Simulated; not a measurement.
# Pd6Pb4As2, a composed functional: a self-consistent calculation at fixed positions

Program: an electronic-structure code (development build), plane waves with its own PAW datasets. The cell is disordered. It was generated, and needn't be a real material.

## Input

Lengths are in Å, energies in eV and positions fractional. Keys for the starting density, mixing and convergence are left out.

```yaml
crystal:
  lattice:
    - [8.149122, 0.144139, -0.23269]
    - [0.339671, 6.665196, -0.038632]
    - [0.497357, 0.407255, 4.814562]
  atoms:
    - { symbol: Pd, position: [0.870582, 0.337881, 0.035491] }
    - { symbol: Pd, position: [0.21444, 0.69121, 0.572546] }
    - { symbol: Pb, position: [0.292633, 0.872632, 0.037644] }
    - { symbol: Pb, position: [0.759051, 0.516568, 0.510786] }
    - { symbol: Pb, position: [0.450315, 0.433013, 0.289447] }
    - { symbol: Pb, position: [0.708415, 0.099933, 0.70681] }
    - { symbol: As, position: [0.20094, 0.271897, 0.063753] }
    - { symbol: As, position: [0.681555, 0.024377, 0.222608] }
    - { symbol: Pd, position: [0.0858, 0.325074, 0.571437] }
    - { symbol: Pd, position: [0.993225, 0.987174, 0.348012] }
    - { symbol: Pd, position: [0.656569, 0.699328, 0.985003] }
    - { symbol: Pd, position: [0.392096, 0.040378, 0.508897] }
kpoints:
  mp_grid: { grid: [3, 3, 4], shift: [0.5, 0.0, 0.5] }
magnetization:
  spin_polarized: false
scf:
  occupations: { method: fermi_dirac }
  lower_state_search: "off"
hamiltonian:
  pseudopotentials: { kind: paw }
  xc: { exchange: { rpbe: 0.11, rpw86: 0.89 }, correlation: pbe }
basis:
  ecutwfc: 420
```

## Result

- Free energy: -99782.8579 eV per cell, -8315.2382 eV per atom (its zero depends on the PAW datasets)
- Energy extrapolated to zero smearing: -99782.7715 eV per cell
- Valence electrons: 194
- k-points at the start of the run: 18
- Spin: not polarised

Electrons near each atom are the smooth valence density's integral over a sphere (radii in Å: Pd 1.40, Pb 1.40, As 1.40). The spheres may overlap, only waves up to 11 Å⁻¹ are summed, and the values aren't ionic charges.

| Atom | Electrons |
|---|---|
| Pd 1 | 17.31 |
| Pd 2 | 17.22 |
| Pb 3 | 12.12 |
| Pb 4 | 12.14 |
| Pb 5 | 12.12 |
| Pb 6 | 12.30 |
| As 7 | 14.05 |
| As 8 | 14.31 |
| Pd 9 | 17.26 |
| Pd 10 | 17.21 |
| Pd 11 | 17.31 |
| Pd 12 | 17.30 |

Long-wave Fourier components of the smooth valence density, as its integral over the cell times exp(-iG·r), in electrons:

| h k l | d, Å | Re | Im |
|---|---|---|---|
| 1 0 0 | 8.114 | 4.76 | -0.58 |
| 0 1 0 | 6.638 | 11.8 | -18.1 |
| 1 1 0 | 5.303 | -4.79 | -23.8 |
| 1 -1 0 | 4.987 | -10.3 | 17.5 |
| 0 0 1 | 4.829 | -13.2 | -19.3 |
| 1 0 1 | 4.284 | -4.18 | 22.7 |
| 0 1 1 | 4.059 | -12.6 | -10.4 |
| 2 0 0 | 4.057 | -30.8 | -11.3 |
| 1 0 -1 | 4.027 | -9.67 | 17.8 |
| 1 1 1 | 3.781 | -1.47 | -31.9 |
| 0 1 -1 | 3.767 | -0.24 | 12.3 |
| 2 1 0 | 3.563 | 13.5 | -10.8 |
| 1 -1 -1 | 3.496 | 12.8 | 35.6 |
| 1 -1 1 | 3.442 | 9.50 | -10.4 |

This state isn't known to be the ground state.
